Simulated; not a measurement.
# La3SnO, PBE: a self-consistent calculation at fixed positions

Program: an electronic-structure code (development build), plane waves with its own PAW datasets. The cell is a known structure type with other elements put in, then strained and with its atoms displaced. It was generated, and needn't be a real material.

## Input

Lengths are in Å, energies in eV and positions fractional. Keys for the starting density, mixing and convergence are left out.

```yaml
crystal:
  lattice:
    - [5.069606, 0.052739, -0.000936]
    - [0.052739, 5.045707, 0.023168]
    - [-0.000936, 0.023168, 5.137325]
  atoms:
    - { symbol: La, position: [0.994205, 0.556802, 0.523859] }
    - { symbol: La, position: [0.498517, 0.00745, 0.437035] }
    - { symbol: La, position: [0.52952, 0.493829, 0.01014] }
    - { symbol: Sn, position: [0.025281, 0.972933, 0.981088] }
    - { symbol: O, position: [0.548163, 0.463161, 0.500069] }
kpoints:
  mp_grid: { grid: [4, 4, 4], shift: [0.5, 0.0, 0.5] }
magnetization:
  spin_polarized: false
scf:
  occupations: { method: fermi_dirac }
  lower_state_search: "off"
hamiltonian:
  pseudopotentials: { kind: paw }
  xc: pbe
basis:
  ecutwfc: 420
```

## Result

- Free energy: -25346.3332 eV per cell, -5069.2666 eV per atom (its zero depends on the PAW datasets)
- Energy extrapolated to zero smearing: -25346.2442 eV per cell
- Valence electrons: 53
- k-points at the start of the run: 32
- Spin: not polarised

Electrons near each atom are the smooth valence density's integral over a sphere (radii in Å: La 1.40, Sn 1.40, O 0.95). The spheres may overlap, only waves up to 11 Å⁻¹ are summed, and the values aren't ionic charges.

| Atom | Electrons |
|---|---|
| La 1 | 8.36 |
| La 2 | 8.35 |
| La 3 | 8.32 |
| Sn 4 | 12.29 |
| O 5 | 5.68 |

Long-wave Fourier components of the smooth valence density, as its integral over the cell times exp(-iG·r), in electrons:

| h k l | d, Å | Re | Im |
|---|---|---|---|
| 0 0 1 | 5.137 | -0.88 | -0.92 |
| 1 0 0 | 5.069 | -1.20 | 1.40 |
| 0 1 0 | 5.045 | -0.99 | 2.68 |
| 0 1 1 | 3.616 | 8.23 | -0.38 |
| 1 1 0 | 3.614 | 9.26 | 0.84 |
| 1 0 -1 | 3.609 | 8.27 | -6.41 |
| 1 0 1 | 3.607 | 8.64 | 2.10 |
| 0 1 -1 | 3.583 | 9.38 | 2.24 |
| 1 -1 0 | 3.539 | 8.17 | -8.92 |
| 1 1 1 | 2.964 | 14.5 | 0.16 |
| 1 1 -1 | 2.947 | 14.7 | -3.13 |
| 1 -1 -1 | 2.924 | 14.0 | -1.07 |
| 1 -1 1 | 2.905 | 14.6 | 2.08 |
| 0 0 2 | 2.569 | 18.5 | 2.52 |

This state isn't known to be the ground state.
